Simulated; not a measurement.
# Sb4Rh8, PBE: a self-consistent calculation at fixed positions

Program: an electronic-structure code (development build), plane waves with its own PAW datasets. The cell is a known structure type with other elements put in, at an estimated volume. It was generated, and needn't be a real material.

## Input

Lengths are in Å, energies in eV and positions fractional. Keys for the starting density, mixing and convergence are left out.

```yaml
crystal:
  lattice:
    - [8.260519, 0.0, 0.0]
    - [0.0, 5.936225, 0.0]
    - [0.0, 0.0, 4.364871]
  atoms:
    - { symbol: Sb, position: [0.605, 0.713, 0.25] }
    - { symbol: Sb, position: [0.395, 0.287, 0.75] }
    - { symbol: Sb, position: [0.105, 0.787, 0.75] }
    - { symbol: Sb, position: [0.895, 0.213, 0.25] }
    - { symbol: Rh, position: [0.207, 0.029, 0.25] }
    - { symbol: Rh, position: [0.793, 0.971, 0.75] }
    - { symbol: Rh, position: [0.707, 0.471, 0.75] }
    - { symbol: Rh, position: [0.293, 0.529, 0.25] }
    - { symbol: Rh, position: [0.571, 0.163, 0.25] }
    - { symbol: Rh, position: [0.429, 0.837, 0.75] }
    - { symbol: Rh, position: [0.071, 0.337, 0.75] }
    - { symbol: Rh, position: [0.929, 0.663, 0.25] }
kpoints:
  mp_grid: { grid: [2, 3, 4], shift: [0.5, 0.0, 0.5] }
magnetization:
  spin_polarized: false
scf:
  occupations: { method: fermi_dirac }
  lower_state_search: "off"
hamiltonian:
  pseudopotentials: { kind: paw }
  xc: pbe
basis:
  ecutwfc: 420
```

## Result

- Free energy: -77164.4043 eV per cell, -6430.3670 eV per atom (its zero depends on the PAW datasets)
- Energy extrapolated to zero smearing: -77164.2493 eV per cell
- Valence electrons: 196
- k-points at the start of the run: 4
- Spin: not polarised

Electrons near each atom are the smooth valence density's integral over a sphere (radii in Å: Sb 1.40, Rh 1.40). The spheres may overlap, only waves up to 11 Å⁻¹ are summed, and the values aren't ionic charges.

| Atom | Electrons |
|---|---|
| Sb 1 | 13.19 |
| Sb 2 | 13.19 |
| Sb 3 | 13.19 |
| Sb 4 | 13.19 |
| Rh 5 | 16.10 |
| Rh 6 | 16.10 |
| Rh 7 | 16.10 |
| Rh 8 | 16.10 |
| Rh 9 | 16.21 |
| Rh 10 | 16.21 |
| Rh 11 | 16.21 |
| Rh 12 | 16.21 |

Long-wave Fourier components of the smooth valence density, as its integral over the cell times exp(-iG·r), in electrons:

| h k l | d, Å | Re | Im |
|---|---|---|---|
| 1 1 0 | 4.821 | -3.03 | 0.00 |
| 1 -1 0 | 4.821 | -3.03 | 0.00 |
| 2 0 0 | 4.130 | -1.17 | 0.00 |
| 1 0 1 | 3.859 | -1.24 | 0.00 |
| 1 0 -1 | 3.859 | 1.24 | 0.00 |
| 2 1 0 | 3.390 | 0.82 | 0.00 |
| 2 -1 0 | 3.390 | -0.82 | 0.00 |
| 1 1 1 | 3.236 | 4.04 | 0.00 |
| 1 1 -1 | 3.236 | -4.04 | 0.00 |
| 1 -1 1 | 3.236 | -4.04 | 0.00 |
| 1 -1 -1 | 3.236 | 4.04 | 0.00 |
| 0 2 0 | 2.968 | -11.0 | 0.00 |
| 1 2 0 | 2.793 | 10.8 | 0.00 |
| 1 -2 0 | 2.793 | -10.8 | 0.00 |

This state isn't known to be the ground state.
